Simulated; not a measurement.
# C4O4, PBE: a self-consistent calculation at fixed positions

Program: an electronic-structure code (development build), plane waves with its own PAW datasets. The cell is strained, with displaced atoms. It was generated, and needn't be a real material.

## Input

Lengths are in Å, energies in eV and positions fractional. Keys for the starting density, mixing and convergence are left out.

```yaml
crystal:
  lattice:
    - [5.7323494, 0.01088306, -0.00088663]
    - [0.01088306, 5.67292393, -0.00245621]
    - [-0.00088663, -0.00245621, 5.72122651]
  atoms:
    - { symbol: C, position: [0.96116264, 0.95371107, 0.95484885] }
    - { symbol: C, position: [0.54657047, 0.04602602, 0.46095895] }
    - { symbol: C, position: [0.47157048, 0.54318763, 0.05118186] }
    - { symbol: C, position: [0.03933975, 0.4558803, 0.54993554] }
    - { symbol: O, position: [0.06232202, 0.06468318, 0.06580447] }
    - { symbol: O, position: [0.43909465, 0.94063475, 0.56103273] }
    - { symbol: O, position: [0.55874868, 0.42902724, 0.9389646] }
    - { symbol: O, position: [0.92610793, 0.5615656, 0.4338384] }
kpoints:
  mp_grid: { grid: [3, 3, 3], shift: [0.0, 0.0, 0.5] }
magnetization:
  spin_polarized: false
scf:
  occupations: { method: fermi_dirac }
  lower_state_search: "off"
hamiltonian:
  pseudopotentials: { kind: paw }
  xc: pbe
basis:
  ecutwfc: 420
```

## Result

- Free energy: -3264.7311 eV per cell, -408.0914 eV per atom (its zero depends on the PAW datasets)
- Energy extrapolated to zero smearing: -3264.7311 eV per cell
- Valence electrons: 40
- k-points at the start of the run: 14
- Spin: not polarised

Electrons near each atom are the smooth valence density's integral over a sphere (radii in Å: C 1.06, O 0.95). The spheres may overlap, only waves up to 11 Å⁻¹ are summed, and the values aren't ionic charges.

| Atom | Electrons |
|---|---|
| C 1 | 5.12 |
| C 2 | 5.33 |
| C 3 | 5.30 |
| C 4 | 4.89 |
| O 5 | 6.13 |
| O 6 | 6.20 |
| O 7 | 6.19 |
| O 8 | 6.04 |

Long-wave Fourier components of the smooth valence density, as its integral over the cell times exp(-iG·r), in electrons:

| h k l | d, Å | Re | Im |
|---|---|---|---|
| 1 0 0 | 5.732 | -0.26 | 0.67 |
| 0 0 1 | 5.721 | -0.04 | -0.24 |
| 0 1 0 | 5.673 | 0.09 | -0.46 |
| 1 0 -1 | 4.050 | -0.09 | 3.45 |
| 1 0 1 | 4.049 | 0.38 | -4.18 |
| 1 1 0 | 4.040 | -0.06 | -4.21 |
| 0 1 -1 | 4.030 | -0.27 | -4.26 |
| 0 1 1 | 4.027 | 0.04 | -3.84 |
| 1 -1 0 | 4.024 | 0.24 | -4.68 |
| 1 1 -1 | 3.301 | 23.3 | -0.15 |
| 1 1 1 | 3.299 | 22.3 | 0.72 |
| 1 -1 1 | 3.292 | 22.6 | -1.17 |
| 1 -1 -1 | 3.291 | 22.7 | 0.99 |
| 2 0 0 | 2.866 | 18.8 | 0.05 |

This state isn't known to be the ground state.
